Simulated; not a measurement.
# Pt5Sr, PBEsol: a self-consistent calculation at fixed positions

Program: an electronic-structure code (development build), plane waves with its own PAW datasets. The cell matches entry 1523823 of the Crystallography Open Database, at 1.050 times its volume per atom.

## Input

Lengths are in Å, energies in eV and positions fractional. Keys for the starting density, mixing and convergence are left out.

```yaml
crystal:
  lattice:
    - [5.485459, 0.0, 0.0]
    - [-2.742729, 4.750548, 0.0]
    - [0.0, 0.0, 4.435528]
  atoms:
    - { symbol: Pt, position: [0.5, 0.0, 0.5] }
    - { symbol: Pt, position: [0.5, 0.5, 0.5] }
    - { symbol: Pt, position: [0.0, 0.5, 0.5] }
    - { symbol: Pt, position: [0.3333, 0.6667, 0.0] }
    - { symbol: Pt, position: [0.6666, 0.3333, 0.0] }
    - { symbol: Sr, position: [0.0, 0.0, 0.0] }
kpoints:
  mp_grid: { grid: [4, 4, 4], shift: [0.0, 0.0, 0.0] }
magnetization:
  spin_polarized: false
scf:
  occupations: { method: fermi_dirac }
  lower_state_search: "off"
hamiltonian:
  pseudopotentials: { kind: paw }
  xc: pbesol
basis:
  ecutwfc: 420
```

## Result

- Free energy: -65414.2037 eV per cell, -10902.3673 eV per atom (its zero depends on the PAW datasets)
- Energy extrapolated to zero smearing: -65414.1240 eV per cell
- Valence electrons: 100
- k-points at the start of the run: 21
- Spin: not polarised

Electrons near each atom are the smooth valence density's integral over a sphere (radii in Å: Pt 1.40, Sr 1.40). The spheres may overlap, only waves up to 11 Å⁻¹ are summed, and the values aren't ionic charges.

| Atom | Electrons |
|---|---|
| Pt 1 | 17.00 |
| Pt 2 | 17.00 |
| Pt 3 | 17.00 |
| Pt 4 | 16.99 |
| Pt 5 | 16.99 |
| Sr 6 | 8.07 |

Long-wave Fourier components of the smooth valence density, as its integral over the cell times exp(-iG·r), in electrons:

| h k l | d, Å | Re | Im |
|---|---|---|---|
| 0 1 0 | 4.750 | -22.1 | 0.00 |
| 1 0 0 | 4.750 | -22.1 | 0.00 |
| 1 -1 0 | 4.750 | -22.1 | 0.00 |
| 0 0 1 | 4.436 | -7.31 | 0.00 |
| 0 1 1 | 3.242 | 5.00 | 0.00 |
| 0 1 -1 | 3.242 | 5.00 | 0.00 |
| 1 0 1 | 3.242 | 5.00 | 0.00 |
| 1 0 -1 | 3.242 | 5.00 | 0.00 |
| 1 -1 1 | 3.242 | 5.00 | 0.00 |
| 1 -1 -1 | 3.242 | 5.00 | 0.00 |
| 1 1 0 | 2.743 | 13.8 | 0.01 |
| 1 -2 0 | 2.743 | 13.8 | 0.01 |
| 2 -1 0 | 2.743 | 13.8 | 0.01 |
| 0 2 0 | 2.375 | 19.8 | 0.00 |

This state isn't known to be the ground state.
